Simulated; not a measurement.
# Se2Na4, PBEsol: a self-consistent calculation at fixed positions

Program: an electronic-structure code (development build), plane waves with its own PAW datasets. The cell is a known structure type with other elements put in, at an estimated volume, with no exact symmetry. It was generated, and needn't be a real material.

## Input

Lengths are in Å, energies in eV and positions fractional. Keys for the starting density, mixing and convergence are left out.

```yaml
crystal:
  lattice:
    - [-3.5800341, 0.03592164, 3.46256473]
    - [3.50676744, 0.00389692, 3.38929807]
    - [-0.03202472, 6.98086253, 0.03981855]
  atoms:
    - { symbol: Se, position: [0.96454, 0.933138, 0.96206] }
    - { symbol: Se, position: [0.530191, 0.479296, 0.45814] }
    - { symbol: Na, position: [0.911781, 0.470687, 0.190793] }
    - { symbol: Na, position: [0.474186, 0.914404, 0.727187] }
    - { symbol: Na, position: [0.060604, 0.569839, 0.793431] }
    - { symbol: Na, position: [0.502733, 0.974705, 0.268327] }
kpoints:
  mp_grid: { grid: [4, 4, 3], shift: [0.0, 0.0, 0.0] }
magnetization:
  spin_polarized: false
scf:
  occupations: { method: fermi_dirac }
  lower_state_search: "off"
hamiltonian:
  pseudopotentials: { kind: paw }
  xc: pbesol
basis:
  ecutwfc: 420
```

## Result

- Free energy: -16756.1857 eV per cell, -2792.6976 eV per atom (its zero depends on the PAW datasets)
- Energy extrapolated to zero smearing: -16756.1857 eV per cell
- Valence electrons: 68
- k-points at the start of the run: 26
- Spin: not polarised

Electrons near each atom are the smooth valence density's integral over a sphere (radii in Å: Se 1.40, Na 1.40). The spheres may overlap, only waves up to 11 Å⁻¹ are summed, and the values aren't ionic charges.

| Atom | Electrons |
|---|---|
| Se 1 | 15.11 |
| Se 2 | 15.01 |
| Na 3 | 8.35 |
| Na 4 | 8.26 |
| Na 5 | 8.57 |
| Na 6 | 8.29 |

Long-wave Fourier components of the smooth valence density, as its integral over the cell times exp(-iG·r), in electrons:

| h k l | d, Å | Re | Im |
|---|---|---|---|
| 0 0 1 | 6.980 | 3.12 | -0.16 |
| 1 0 0 | 4.977 | -1.68 | 5.85 |
| 0 1 0 | 4.874 | -1.41 | 10.9 |
| 1 0 1 | 4.081 | 38.1 | 8.45 |
| 1 0 -1 | 4.025 | 23.0 | -5.91 |
| 0 1 1 | 4.000 | 9.18 | 12.0 |
| 0 1 -1 | 3.993 | 26.1 | 0.93 |
| 1 -1 0 | 3.543 | -3.74 | -5.34 |
| 0 0 2 | 3.490 | -3.68 | 10.0 |
| 1 1 0 | 3.425 | -0.82 | 1.33 |
| 1 -1 1 | 3.171 | -5.62 | -0.68 |
| 1 -1 -1 | 3.148 | 1.53 | 0.09 |
| 1 1 1 | 3.089 | -11.0 | 8.53 |
| 1 1 -1 | 3.061 | 3.75 | 6.55 |

This state isn't known to be the ground state.
